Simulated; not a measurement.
# Ce2MnN3, r2SCAN: a self-consistent calculation at fixed positions

Program: an electronic-structure code (development build), plane waves with its own PAW datasets. The cell matches entry 1005058 of the Crystallography Open Database, at 1.022 times its volume per atom.

## Input

Lengths are in Å, energies in eV and positions fractional. Keys for the starting density, mixing and convergence are left out.

```yaml
crystal:
  lattice:
    - [0.0, 3.469273, 0.0]
    - [3.776909, 0.0, 0.0]
    - [1.888455, 1.734636, -6.274856]
  atoms:
    - { symbol: Ce, position: [0.35332, 0.35332, 0.29336] }
    - { symbol: Ce, position: [0.64668, 0.64668, 0.70664] }
    - { symbol: Mn, position: [0.0, 0.0, 0.0] }
    - { symbol: "N", position: [0.0, 0.5, 0.0] }
    - { symbol: "N", position: [0.1638, 0.1638, 0.6724] }
    - { symbol: "N", position: [0.8362, 0.8362, 0.3276] }
kpoints:
  mp_grid: { grid: [5, 5, 3], shift: [0.0, 0.5, 0.5] }
magnetization:
  spin_polarized: false
scf:
  occupations: { method: fermi_dirac }
  lower_state_search: standard
hamiltonian:
  pseudopotentials: { kind: paw }
  xc: r2scan
basis:
  ecutwfc: 500
```

## Result

- Free energy: -18245.7123 eV per cell, -3040.9520 eV per atom (its zero depends on the PAW datasets)
- Energy extrapolated to zero smearing: -18245.6220 eV per cell
- Valence electrons: 54
- k-points at the start of the run: 38
- Spin: not polarised

Electrons near each atom are the smooth valence density's integral over a sphere (radii in Å: Ce 1.40, Mn 1.40, N 1.02). The spheres may overlap, only waves up to 11 Å⁻¹ are summed, and the values aren't ionic charges.

| Atom | Electrons |
|---|---|
| Ce 1 | 9.40 |
| Ce 2 | 9.40 |
| Mn 3 | 15.34 |
| N 4 | 5.00 |
| N 5 | 4.85 |
| N 6 | 4.85 |

Long-wave Fourier components of the smooth valence density, as its integral over the cell times exp(-iG·r), in electrons:

| h k l | d, Å | Re | Im |
|---|---|---|---|
| 0 0 1 | 6.275 | 8.84 | 0.00 |
| 0 1 1 | 3.617 | 4.47 | 0.00 |
| 0 1 0 | 3.617 | 4.47 | 0.00 |
| 1 0 0 | 3.344 | 12.0 | 0.00 |
| 1 0 1 | 3.344 | 12.0 | 0.00 |
| 0 0 2 | 3.137 | 1.91 | 0.00 |
| 0 1 2 | 2.803 | 7.59 | 0.00 |
| 0 1 -1 | 2.803 | 7.59 | 0.00 |
| 1 0 -1 | 2.670 | 13.1 | 0.00 |
| 1 0 2 | 2.670 | 13.1 | 0.00 |
| 1 -1 0 | 2.555 | 18.8 | 0.00 |
| 1 1 1 | 2.555 | 18.8 | 0.00 |
| 1 -1 -1 | 2.366 | 1.96 | 0.00 |
| 1 1 0 | 2.366 | 1.96 | 0.00 |

This state isn't known to be the ground state.
